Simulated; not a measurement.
# Cr2F6Cu5Dy, r2SCAN: a self-consistent calculation at fixed positions

Program: an electronic-structure code (development build), plane waves with its own PAW datasets. The cell is a stack of two films. It was generated, and needn't be a real material.

## Input

Lengths are in Å, energies in eV and positions fractional. Keys for the starting density, mixing and convergence are left out.

```yaml
crystal:
  lattice:
    - [5.055301, -0.006028, -0.034036]
    - [2.312991, -4.293658, 0.035294]
    - [-0.057467, -0.102433, 8.646628]
  atoms:
    - { symbol: Cr, position: [0.013832, 0.375822, 0.307621] }
    - { symbol: Cr, position: [0.605798, 0.07458, 0.085498] }
    - { symbol: F, position: [0.79947, 0.156604, 0.270707] }
    - { symbol: F, position: [0.687227, 0.687068, 0.420945] }
    - { symbol: F, position: [0.812946, 0.647005, 0.131619] }
    - { symbol: F, position: [0.245601, 0.593133, 0.359488] }
    - { symbol: F, position: [0.334918, 0.081337, 0.181698] }
    - { symbol: F, position: [0.387057, 0.52809, 0.031567] }
    - { symbol: Cu, position: [0.015082, 0.26133, 0.586025] }
    - { symbol: Cu, position: [0.998405, 0.778874, 0.589359] }
    - { symbol: Cu, position: [0.183576, 0.405118, 0.833939] }
    - { symbol: Cu, position: [0.524159, 0.240745, 0.590453] }
    - { symbol: Dy, position: [0.505601, 0.769484, 0.76985] }
    - { symbol: Cu, position: [0.832448, 0.112205, 0.878846] }
kpoints:
  mp_grid: { grid: [4, 4, 2], shift: [0.0, 0.0, 0.0] }
magnetization:
  spin_polarized: false
scf:
  occupations: { method: fermi_dirac }
  lower_state_search: standard
hamiltonian:
  pseudopotentials: { kind: paw }
  xc: r2scan
basis:
  ecutwfc: 500
```

## Result

- Free energy: -55389.5765 eV per cell, -3956.3983 eV per atom (its zero depends on the PAW datasets)
- Energy extrapolated to zero smearing: -55389.1981 eV per cell
- Valence electrons: 185
- k-points at the start of the run: 20
- Spin: not polarised

Electrons near each atom are the smooth valence density's integral over a sphere (radii in Å: Cr 1.40, F 0.96, Cu 1.40, Dy 1.40). The spheres may overlap, only waves up to 11 Å⁻¹ are summed, and the values aren't ionic charges.

| Atom | Electrons |
|---|---|
| Cr 1 | 14.01 |
| Cr 2 | 14.94 |
| F 3 | 6.74 |
| F 4 | 6.70 |
| F 5 | 6.78 |
| F 6 | 6.68 |
| F 7 | 6.91 |
| F 8 | 6.71 |
| Cu 9 | 18.70 |
| Cu 10 | 18.53 |
| Cu 11 | 18.48 |
| Cu 12 | 18.49 |
| Dy 13 | 17.81 |
| Cu 14 | 18.52 |

Long-wave Fourier components of the smooth valence density, as its integral over the cell times exp(-iG·r), in electrons:

| h k l | d, Å | Re | Im |
|---|---|---|---|
| 0 0 1 | 8.644 | -12.3 | 29.1 |
| 1 0 0 | 4.447 | 12.6 | 8.66 |
| 0 0 2 | 4.322 | -6.32 | -12.5 |
| 0 1 0 | 4.290 | -2.97 | -27.1 |
| 1 1 0 | 4.262 | -13.5 | 19.6 |
| 1 0 -1 | 3.992 | -27.2 | 3.72 |
| 1 0 1 | 3.918 | -13.5 | 4.22 |
| 0 1 1 | 3.880 | 10.7 | 2.20 |
| 1 1 1 | 3.825 | -5.37 | 13.7 |
| 1 1 -1 | 3.820 | 8.17 | -3.82 |
| 0 1 -1 | 3.807 | 8.41 | -4.49 |
| 1 0 -2 | 3.136 | -3.77 | -0.63 |
| 0 1 2 | 3.082 | 1.73 | -20.5 |
| 1 0 2 | 3.064 | 6.54 | 18.0 |

This state isn't known to be the ground state.
